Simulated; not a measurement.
# Si2Mn2Yb, r2SCAN: a self-consistent calculation at fixed positions

Program: an electronic-structure code (development build), plane waves with its own PAW datasets. The cell is a known structure type with other elements put in, at an estimated volume. It was generated, and needn't be a real material.

## Input

Lengths are in Å, energies in eV and positions fractional. Keys for the starting density, mixing and convergence are left out.

```yaml
crystal:
  lattice:
    - [0.0, 3.888964, 0.0]
    - [3.888964, 0.0, 0.0]
    - [1.944482, 1.944482, -5.181817]
  atoms:
    - { symbol: Si, position: [0.375, 0.375, 0.25] }
    - { symbol: Si, position: [0.625, 0.625, 0.75] }
    - { symbol: Mn, position: [0.75, 0.25, 0.5] }
    - { symbol: Mn, position: [0.25, 0.75, 0.5] }
    - { symbol: Yb, position: [0.0, 0.0, 0.0] }
kpoints:
  mp_grid: { grid: [5, 5, 4], shift: [0.0, 0.0, 0.0] }
magnetization:
  spin_polarized: false
scf:
  occupations: { method: fermi_dirac }
  lower_state_search: standard
hamiltonian:
  pseudopotentials: { kind: paw }
  xc: r2scan
basis:
  ecutwfc: 500
```

## Result

- Free energy: -22893.3134 eV per cell, -4578.6627 eV per atom (its zero depends on the PAW datasets)
- Energy extrapolated to zero smearing: -22893.1753 eV per cell
- Valence electrons: 62
- k-points at the start of the run: 33
- Spin: not polarised

Electrons near each atom are the smooth valence density's integral over a sphere (radii in Å: Si 1.40, Mn 1.40, Yb 1.40). The spheres may overlap, only waves up to 11 Å⁻¹ are summed, and the values aren't ionic charges.

| Atom | Electrons |
|---|---|
| Si 1 | 3.84 |
| Si 2 | 3.84 |
| Mn 3 | 14.92 |
| Mn 4 | 14.92 |
| Yb 5 | 22.05 |

Long-wave Fourier components of the smooth valence density, as its integral over the cell times exp(-iG·r), in electrons:

| h k l | d, Å | Re | Im |
|---|---|---|---|
| 0 0 1 | 5.182 | -5.71 | 0.00 |
| 0 1 0 | 3.641 | 15.8 | 0.00 |
| 1 0 0 | 3.641 | 15.8 | 0.00 |
| 0 1 1 | 3.641 | 15.8 | 0.00 |
| 1 0 1 | 3.641 | 15.8 | 0.00 |
| 1 1 1 | 2.750 | -2.46 | 0.00 |
| 1 -1 0 | 2.750 | -2.46 | 0.00 |
| 0 0 2 | 2.591 | 32.3 | 0.00 |
| 0 1 -1 | 2.583 | 15.8 | 0.00 |
| 1 0 -1 | 2.583 | 15.8 | 0.00 |
| 0 1 2 | 2.583 | 15.8 | 0.00 |
| 1 0 2 | 2.583 | 15.8 | 0.00 |
| 1 1 0 | 2.429 | 32.0 | 0.00 |
| 1 1 2 | 2.429 | 32.0 | 0.00 |

This state isn't known to be the ground state.
